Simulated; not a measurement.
# S6P8, PBE: a self-consistent calculation at fixed positions

Program: an electronic-structure code (development build), plane waves with its own PAW datasets. The cell is a known structure type with other elements put in, at an estimated volume. It was generated, and needn't be a real material.

## Input

Lengths are in Å, energies in eV and positions fractional. Keys for the starting density, mixing and convergence are left out.

```yaml
crystal:
  lattice:
    - [-6.641184, 0.0, 2.711739]
    - [0.0, 0.0, 5.423478]
    - [0.0, 8.067877, 2.711739]
  atoms:
    - { symbol: S, position: [0.0, 0.25, 0.0] }
    - { symbol: S, position: [0.5, 0.5, 0.5] }
    - { symbol: P, position: [0.8376, 0.8348, 0.001] }
    - { symbol: P, position: [0.1624, 0.6734, 0.999] }
    - { symbol: P, position: [0.6624, 0.9224, 0.501] }
    - { symbol: P, position: [0.3376, 0.0858, 0.499] }
    - { symbol: S, position: [0.5054, 0.1616, 0.164] }
    - { symbol: S, position: [0.4946, 0.831, 0.836] }
    - { symbol: S, position: [0.9946, 0.917, 0.664] }
    - { symbol: S, position: [0.0054, 0.5756, 0.336] }
    - { symbol: P, position: [0.316, 0.4301, 0.8462] }
    - { symbol: P, position: [0.684, 0.5923, 0.1538] }
    - { symbol: P, position: [0.184, 0.9961, 0.3462] }
    - { symbol: P, position: [0.816, 0.5263, 0.6538] }
kpoints:
  mp_grid: { grid: [3, 4, 3], shift: [0.0, 0.5, 0.0] }
magnetization:
  spin_polarized: false
scf:
  occupations: { method: cold, width: 0.2373 }
  lower_state_search: "off"
hamiltonian:
  pseudopotentials: { kind: paw }
  xc: pbe
basis:
  ecutwfc: 420
```

## Result

- Free energy: -11446.8794 eV per cell, -817.6342 eV per atom (its zero depends on the PAW datasets)
- Energy extrapolated to zero smearing: -11446.8805 eV per cell
- Valence electrons: 76
- k-points at the start of the run: 18
- Spin: not polarised

Electrons near each atom are the smooth valence density's integral over a sphere (radii in Å: S 1.32, P 1.39). The spheres may overlap, only waves up to 11 Å⁻¹ are summed, and the values aren't ionic charges.

| Atom | Electrons |
|---|---|
| S 1 | 4.99 |
| S 2 | 4.99 |
| P 3 | 4.66 |
| P 4 | 4.66 |
| P 5 | 4.66 |
| P 6 | 4.66 |
| S 7 | 4.98 |
| S 8 | 4.98 |
| S 9 | 4.98 |
| S 10 | 4.98 |
| P 11 | 4.22 |
| P 12 | 4.22 |
| P 13 | 4.22 |
| P 14 | 4.22 |

Long-wave Fourier components of the smooth valence density, as its integral over the cell times exp(-iG·r), in electrons:

| h k l | d, Å | Re | Im |
|---|---|---|---|
| 1 0 1 | 5.128 | 3.83 | 0.00 |
| 1 0 -1 | 5.128 | 3.83 | 0.00 |
| 0 1 0 | 4.794 | 0.21 | 6.42 |
| 0 1 1 | 4.794 | -6.42 | 0.22 |
| 1 1 0 | 4.794 | -6.42 | 0.21 |
| 1 1 1 | 4.794 | 0.21 | 6.42 |
| 0 0 2 | 4.034 | 7.64 | 0.00 |
| 0 1 2 | 3.670 | -1.71 | -2.25 |
| 0 1 -1 | 3.670 | 2.25 | -1.71 |
| 1 1 2 | 3.670 | 2.25 | -1.71 |
| 1 1 -1 | 3.670 | -1.71 | -2.25 |
| 1 0 2 | 3.448 | 7.80 | 0.00 |
| 1 0 -2 | 3.448 | -7.80 | 0.00 |
| 1 -1 0 | 3.355 | 3.10 | -3.44 |

This state isn't known to be the ground state.
